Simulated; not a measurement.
# K2MnSe2O6, PBEsol: a self-consistent calculation at fixed positions

Program: an electronic-structure code (development build), plane waves with its own PAW datasets. The cell is a slab in vacuum. It was generated, and needn't be a real material.

## Input

Lengths are in Å, energies in eV and positions fractional. Keys for the starting density, mixing and convergence are left out.

```yaml
crystal:
  lattice:
    - [5.705008, 0.0, 0.0]
    - [-2.68924, -6.530268, 0.0]
    - [0.0, 0.0, 17.343316]
  atoms:
    - { symbol: K, position: [0.452833, 0.443213, 0.185974] }
    - { symbol: K, position: [0.896759, 0.351898, 0.085941] }
    - { symbol: Mn, position: [0.170092, 0.881639, 0.141493] }
    - { symbol: Se, position: [0.68377, 0.86002, 0.036066] }
    - { symbol: Se, position: [0.696819, 0.939389, 0.240555] }
    - { symbol: O, position: [0.045203, 0.626389, 0.213679] }
    - { symbol: O, position: [0.829709, 0.714488, 0.069788] }
    - { symbol: O, position: [0.36941, 0.713708, 0.064487] }
    - { symbol: O, position: [0.337049, 0.169342, 0.064774] }
    - { symbol: O, position: [0.014178, 0.075825, 0.201829] }
    - { symbol: O, position: [0.535826, 0.083535, 0.202907] }
kpoints:
  mp_grid: { grid: [4, 3, 1], shift: [0.0, 0.0, 0.0] }
magnetization:
  spin_polarized: false
scf:
  occupations: { method: fermi_dirac, width: 0.049 }
  lower_state_search: "off"
hamiltonian:
  pseudopotentials: { kind: paw }
  xc: pbesol
basis:
  ecutwfc: 420
```

## Result

- Free energy: -21105.1782 eV per cell, -1918.6526 eV per atom (its zero depends on the PAW datasets)
- Energy extrapolated to zero smearing: -21105.1014 eV per cell
- Valence electrons: 101
- k-points at the start of the run: 7
- Spin: not polarised

Electrons near each atom are the smooth valence density's integral over a sphere (radii in Å: K 1.40, Mn 1.40, Se 1.40, O 0.95). The spheres may overlap, only waves up to 11 Å⁻¹ are summed, and the values aren't ionic charges.

| Atom | Electrons |
|---|---|
| K 1 | 7.83 |
| K 2 | 7.82 |
| Mn 3 | 14.01 |
| Se 4 | 16.00 |
| Se 5 | 15.61 |
| O 6 | 5.35 |
| O 7 | 5.71 |
| O 8 | 5.58 |
| O 9 | 5.32 |
| O 10 | 5.54 |
| O 11 | 5.60 |

Long-wave Fourier components of the smooth valence density, as its integral over the cell times exp(-iG·r), in electrons:

| h k l | d, Å | Re | Im |
|---|---|---|---|
| 0 0 1 | 17.343 | 57.8 | -67.8 |
| 0 0 2 | 8.672 | -9.26 | -57.4 |
| 0 1 0 | 6.530 | 27.0 | 21.4 |
| 0 1 1 | 6.111 | 22.0 | -4.45 |
| 0 1 -1 | 6.111 | 0.92 | 34.9 |
| 0 0 3 | 5.781 | -17.6 | -10.4 |
| 1 0 0 | 5.275 | -3.47 | 11.4 |
| 0 1 2 | 5.216 | 1.80 | -3.66 |
| 0 1 -2 | 5.216 | -18.4 | 16.0 |
| 1 -1 0 | 5.179 | 2.66 | 8.52 |
| 1 0 1 | 5.047 | 2.80 | 4.92 |
| 1 0 -1 | 5.047 | -6.97 | 4.29 |
| 1 -1 1 | 4.963 | 6.59 | 2.92 |
| 1 -1 -1 | 4.963 | 0.05 | 1.44 |

This state isn't known to be the ground state.
